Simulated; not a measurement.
# Pt8Na4, r2SCAN: a self-consistent calculation at fixed positions

Program: an electronic-structure code (development build), plane waves with its own PAW datasets. The cell is a slab in vacuum. It was generated, and needn't be a real material.

## Input

Lengths are in Å, energies in eV and positions fractional. Keys for the starting density, mixing and convergence are left out.

```yaml
crystal:
  lattice:
    - [7.483353, 0.0, 0.0]
    - [0.022413, -5.501403, 0.0]
    - [0.0, 0.0, 21.00205664]
  atoms:
    - { symbol: Pt, position: [0.632537, 0.860121, 0.40472227] }
    - { symbol: Pt, position: [0.116851, 0.332195, 0.5359043] }
    - { symbol: Pt, position: [0.885596, 0.090854, 0.46969178] }
    - { symbol: Pt, position: [0.365336, 0.567581, 0.59527773] }
    - { symbol: Pt, position: [0.368272, 0.573385, 0.47013856] }
    - { symbol: Pt, position: [0.866897, 0.060894, 0.59329465] }
    - { symbol: Pt, position: [0.62102, 0.359523, 0.40699365] }
    - { symbol: Pt, position: [0.122298, 0.830183, 0.53154687] }
    - { symbol: Na, position: [0.246438, 0.134809, 0.40576248] }
    - { symbol: Na, position: [0.756348, 0.568126, 0.52927238] }
    - { symbol: Na, position: [0.991536, 0.640228, 0.40476657] }
    - { symbol: Na, position: [0.494998, 0.09086, 0.53017157] }
kpoints:
  mp_grid: { grid: [3, 3, 1], shift: [0.0, 0.5, 0.0] }
magnetization:
  spin_polarized: false
scf:
  occupations: { method: fermi_dirac, width: 0.1034 }
  lower_state_search: "off"
hamiltonian:
  pseudopotentials: { kind: paw }
  xc: r2scan
efield:
  axis: 3
  dipole_correction: true
basis:
  ecutwfc: 500
```

## Result

- Free energy: -106245.2459 eV per cell, -8853.7705 eV per atom (its zero depends on the PAW datasets)
- Energy extrapolated to zero smearing: -106245.1068 eV per cell
- Valence electrons: 180
- k-points at the start of the run: 5
- Spin: not polarised

Electrons near each atom are the smooth valence density's integral over a sphere (radii in Å: Pt 1.40, Na 1.40). The spheres may overlap, only waves up to 11 Å⁻¹ are summed, and the values aren't ionic charges.

| Atom | Electrons |
|---|---|
| Pt 1 | 16.83 |
| Pt 2 | 16.99 |
| Pt 3 | 17.01 |
| Pt 4 | 16.88 |
| Pt 5 | 16.96 |
| Pt 6 | 16.88 |
| Pt 7 | 16.87 |
| Pt 8 | 16.98 |
| Na 9 | 8.27 |
| Na 10 | 8.31 |
| Na 11 | 8.28 |
| Na 12 | 8.30 |

Long-wave Fourier components of the smooth valence density, as its integral over the cell times exp(-iG·r), in electrons:

| h k l | d, Å | Re | Im |
|---|---|---|---|
| 0 0 1 | 21.002 | -161 | -5.83 |
| 0 0 2 | 10.501 | 112 | 8.31 |
| 1 0 0 | 7.483 | 2.85 | -0.05 |
| 1 0 1 | 7.049 | 7.16 | 13.7 |
| 1 0 -1 | 7.049 | -17.0 | -9.15 |
| 0 0 3 | 7.001 | -51.2 | -5.70 |
| 1 0 2 | 6.094 | -9.99 | -26.8 |
| 1 0 -2 | 6.094 | 29.8 | 11.4 |
| 0 1 0 | 5.501 | -1.04 | -1.65 |
| 0 1 1 | 5.322 | 1.14 | 1.37 |
| 0 1 -1 | 5.322 | 0.91 | 2.20 |
| 0 0 4 | 5.250 | -0.93 | -1.48 |
| 1 0 3 | 5.112 | 6.32 | 34.6 |
| 1 0 -3 | 5.112 | -36.2 | -7.65 |

This state isn't known to be the ground state.
